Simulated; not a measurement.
# OS2Cl6Sb, a composed functional: a self-consistent calculation at fixed positions

Program: an electronic-structure code (development build), plane waves with its own PAW datasets. The cell is a slab in vacuum. It was generated, and needn't be a real material.

## Input

Lengths are in Å, energies in eV and positions fractional. Keys for the starting density, mixing and convergence are left out.

```yaml
crystal:
  lattice:
    - [7.094926, 0.0, 0.0]
    - [2.848271, -6.793596, 0.0]
    - [0.0, 0.0, 20.59795325]
  atoms:
    - { symbol: O, position: [0.2475, 0.222722, 0.5696631] }
    - { symbol: S, position: [0.062214, 0.411085, 0.56710291] }
    - { symbol: S, position: [0.429382, 0.050913, 0.56905323] }
    - { symbol: Cl, position: [0.626958, 0.213474, 0.43697884] }
    - { symbol: Cl, position: [0.221869, 0.628709, 0.43651723] }
    - { symbol: Sb, position: [0.908301, 0.923989, 0.42699463] }
    - { symbol: Cl, position: [0.146609, 0.054678, 0.41266236] }
    - { symbol: Cl, position: [0.514629, 0.516275, 0.58733764] }
    - { symbol: Cl, position: [0.96263, 0.944486, 0.54203541] }
    - { symbol: Cl, position: [0.692358, 0.73509, 0.44589423] }
kpoints:
  mp_grid: { grid: [3, 3, 1], shift: [0.5, 0.0, 0.0] }
magnetization:
  spin_polarized: false
scf:
  occupations: { method: cold, width: 0.0332 }
  lower_state_search: "off"
hamiltonian:
  pseudopotentials: { kind: paw }
  xc: { exchange: { b88: 0.13, rpbe: 0.87 }, correlation: vwn5 }
efield:
  axis: 3
  dipole_correction: true
basis:
  ecutwfc: 420
```

## Result

- Free energy: -15582.8723 eV per cell, -1558.2872 eV per atom (its zero depends on the PAW datasets)
- Energy extrapolated to zero smearing: -15582.8698 eV per cell
- Valence electrons: 75
- k-points at the start of the run: 5
- Spin: not polarised

Electrons near each atom are the smooth valence density's integral over a sphere (radii in Å: O 0.95, S 1.32, Cl 1.28, Sb 1.40). The spheres may overlap, only waves up to 11 Å⁻¹ are summed, and the values aren't ionic charges.

| Atom | Electrons |
|---|---|
| O 1 | 6.22 |
| S 2 | 5.95 |
| S 3 | 6.37 |
| Cl 4 | 6.24 |
| Cl 5 | 6.19 |
| Sb 6 | 13.18 |
| Cl 7 | 6.28 |
| Cl 8 | 6.04 |
| Cl 9 | 6.24 |
| Cl 10 | 6.16 |

Long-wave Fourier components of the smooth valence density, as its integral over the cell times exp(-iG·r), in electrons:

| h k l | d, Å | Re | Im |
|---|---|---|---|
| 0 0 1 | 20.598 | -67.0 | -4.96 |
| 0 0 2 | 10.299 | 45.6 | 8.64 |
| 0 0 3 | 6.866 | -17.9 | -10.2 |
| 0 1 0 | 6.794 | 14.7 | 1.63 |
| 1 0 0 | 6.543 | 9.00 | -1.29 |
| 0 1 1 | 6.452 | -7.32 | -9.52 |
| 0 1 -1 | 6.452 | -19.4 | 5.97 |
| 1 0 1 | 6.236 | -3.43 | -5.56 |
| 1 0 -1 | 6.236 | -13.3 | 7.01 |
| 1 1 0 | 6.016 | 5.77 | 12.0 |
| 1 1 1 | 5.775 | 0.49 | -17.3 |
| 1 1 -1 | 5.775 | -10.2 | -5.32 |
| 0 1 2 | 5.671 | -1.00 | 14.7 |
| 0 1 -2 | 5.671 | 20.5 | -10.5 |

This state isn't known to be the ground state.
